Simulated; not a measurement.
# EuCo2Al9, PBE: a self-consistent calculation at fixed positions

Program: an electronic-structure code (development build), plane waves with its own PAW datasets. The cell is strained, with displaced atoms. It was generated, and needn't be a real material.

## Input

Lengths are in Å, energies in eV and positions fractional. Keys for the starting density, mixing and convergence are left out.

```yaml
crystal:
  lattice:
    - [7.841047, -0.080349, 0.069425]
    - [-3.990107, 7.010528, -0.008371]
    - [0.034408, 0.015075, 3.90445]
  atoms:
    - { symbol: Eu, position: [0.999431, 0.997273, 0.982795] }
    - { symbol: Co, position: [0.335307, 0.664083, 0.991519] }
    - { symbol: Co, position: [0.674009, 0.337983, 0.984077] }
    - { symbol: Al, position: [0.502678, 0.009467, 0.996184] }
    - { symbol: Al, position: [0.494191, 0.50638, 0.99388] }
    - { symbol: Al, position: [0.993778, 0.492544, 0.017304] }
    - { symbol: Al, position: [0.212773, 0.425327, 0.521913] }
    - { symbol: Al, position: [0.776421, 0.205988, 0.513563] }
    - { symbol: Al, position: [0.568272, 0.780861, 0.498967] }
    - { symbol: Al, position: [0.791409, 0.587717, 0.504701] }
    - { symbol: Al, position: [0.208203, 0.787545, 0.491269] }
    - { symbol: Al, position: [0.426768, 0.194503, 0.534886] }
kpoints:
  mp_grid: { grid: [3, 3, 5], shift: [0.0, 0.5, 0.0] }
magnetization:
  spin_polarized: false
scf:
  occupations: { method: fermi_dirac }
  lower_state_search: "off"
hamiltonian:
  pseudopotentials: { kind: paw }
  xc: pbe
basis:
  ecutwfc: 420
```

## Result

- Free energy: -23853.8693 eV per cell, -1987.8224 eV per atom (its zero depends on the PAW datasets)
- Energy extrapolated to zero smearing: -23853.3917 eV per cell
- Valence electrons: 78
- k-points at the start of the run: 23
- Spin: not polarised

Electrons near each atom are the smooth valence density's integral over a sphere (radii in Å: Eu 1.40, Co 1.39, Al 1.40). The spheres may overlap, only waves up to 11 Å⁻¹ are summed, and the values aren't ionic charges.

| Atom | Electrons |
|---|---|
| Eu 1 | 14.67 |
| Co 2 | 17.23 |
| Co 3 | 17.23 |
| Al 4 | 2.37 |
| Al 5 | 2.40 |
| Al 6 | 2.46 |
| Al 7 | 2.15 |
| Al 8 | 2.20 |
| Al 9 | 2.19 |
| Al 10 | 2.12 |
| Al 11 | 2.14 |
| Al 12 | 2.17 |

Long-wave Fourier components of the smooth valence density, as its integral over the cell times exp(-iG·r), in electrons:

| h k l | d, Å | Re | Im |
|---|---|---|---|
| 0 1 0 | 6.969 | -5.63 | 0.49 |
| 1 -1 0 | 6.893 | -5.31 | 0.12 |
| 1 0 0 | 6.774 | -4.92 | 0.53 |
| 1 -2 0 | 4.033 | 38.6 | -1.70 |
| 1 1 0 | 3.962 | 38.4 | -0.69 |
| 2 -1 0 | 3.920 | 38.5 | -1.79 |
| 0 0 1 | 3.904 | 36.4 | 3.92 |
| 0 2 0 | 3.485 | -1.15 | 0.04 |
| 2 -2 0 | 3.446 | -2.56 | 0.75 |
| 0 1 1 | 3.417 | -2.86 | 0.23 |
| 1 -1 1 | 3.414 | -2.26 | 0.52 |
| 1 0 1 | 3.411 | -3.16 | 0.27 |
| 0 1 -1 | 3.394 | -4.59 | 0.04 |
| 2 0 0 | 3.387 | -3.03 | 0.95 |

This state isn't known to be the ground state.
